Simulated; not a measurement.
# Fe4B4, PBE: a self-consistent calculation at fixed positions

Program: an electronic-structure code (development build), plane waves with its own PAW datasets. The cell is strained, with displaced atoms. It was generated, and needn't be a real material.

## Input

Lengths are in Å, energies in eV and positions fractional. Keys for the starting density, mixing and convergence are left out.

```yaml
crystal:
  lattice:
    - [5.613632, 0.013617, -0.015868]
    - [0.007296, 3.021822, 0.005727]
    - [-0.011708, 0.007886, 4.232396]
  atoms:
    - { symbol: Fe, position: [0.182337, 0.155758, 0.122749] }
    - { symbol: Fe, position: [0.313164, 0.724092, 0.565886] }
    - { symbol: Fe, position: [0.692253, 0.283544, 0.346026] }
    - { symbol: Fe, position: [0.819722, 0.690514, 0.857785] }
    - { symbol: B, position: [0.043107, 0.167741, 0.634176] }
    - { symbol: B, position: [0.479299, 0.75958, 0.146833] }
    - { symbol: B, position: [0.558582, 0.209336, 0.891562] }
    - { symbol: B, position: [0.970637, 0.772916, 0.382894] }
kpoints:
  mp_grid: { grid: [3, 6, 4], shift: [0.0, 0.5, 0.0] }
magnetization:
  spin_polarized: false
scf:
  occupations: { method: fermi_dirac }
  lower_state_search: "off"
hamiltonian:
  pseudopotentials: { kind: paw }
  xc: pbe
basis:
  ecutwfc: 420
```

## Result

- Free energy: -18545.8948 eV per cell, -2318.2368 eV per atom (its zero depends on the PAW datasets)
- Energy extrapolated to zero smearing: -18545.6911 eV per cell
- Valence electrons: 76
- k-points at the start of the run: 36
- Spin: not polarised

Electrons near each atom are the smooth valence density's integral over a sphere (radii in Å: Fe 1.40, B 1.15). The spheres may overlap, only waves up to 11 Å⁻¹ are summed, and the values aren't ionic charges.

| Atom | Electrons |
|---|---|
| Fe 1 | 16.22 |
| Fe 2 | 16.25 |
| Fe 3 | 16.33 |
| Fe 4 | 16.27 |
| B 5 | 3.23 |
| B 6 | 3.23 |
| B 7 | 3.05 |
| B 8 | 3.31 |

Long-wave Fourier components of the smooth valence density, as its integral over the cell times exp(-iG·r), in electrons:

| h k l | d, Å | Re | Im |
|---|---|---|---|
| 1 0 0 | 5.614 | 1.44 | 0.45 |
| 0 0 1 | 4.232 | -1.94 | -4.76 |
| 1 0 -1 | 3.389 | 11.8 | 0.55 |
| 1 0 1 | 3.370 | 6.81 | 5.87 |
| 0 1 0 | 3.022 | -0.64 | 1.54 |
| 2 0 0 | 2.807 | -26.0 | -0.03 |
| 1 1 0 | 2.666 | 5.18 | -9.27 |
| 1 -1 0 | 2.655 | 0.16 | -9.78 |
| 0 1 1 | 2.464 | -18.4 | -9.31 |
| 0 1 -1 | 2.455 | 26.7 | 1.37 |
| 2 0 -1 | 2.345 | 19.5 | -6.04 |
| 2 0 1 | 2.333 | -16.0 | -0.89 |
| 1 1 1 | 2.257 | -27.0 | -11.8 |
| 1 -1 -1 | 2.255 | 23.2 | -8.87 |

This state isn't known to be the ground state.
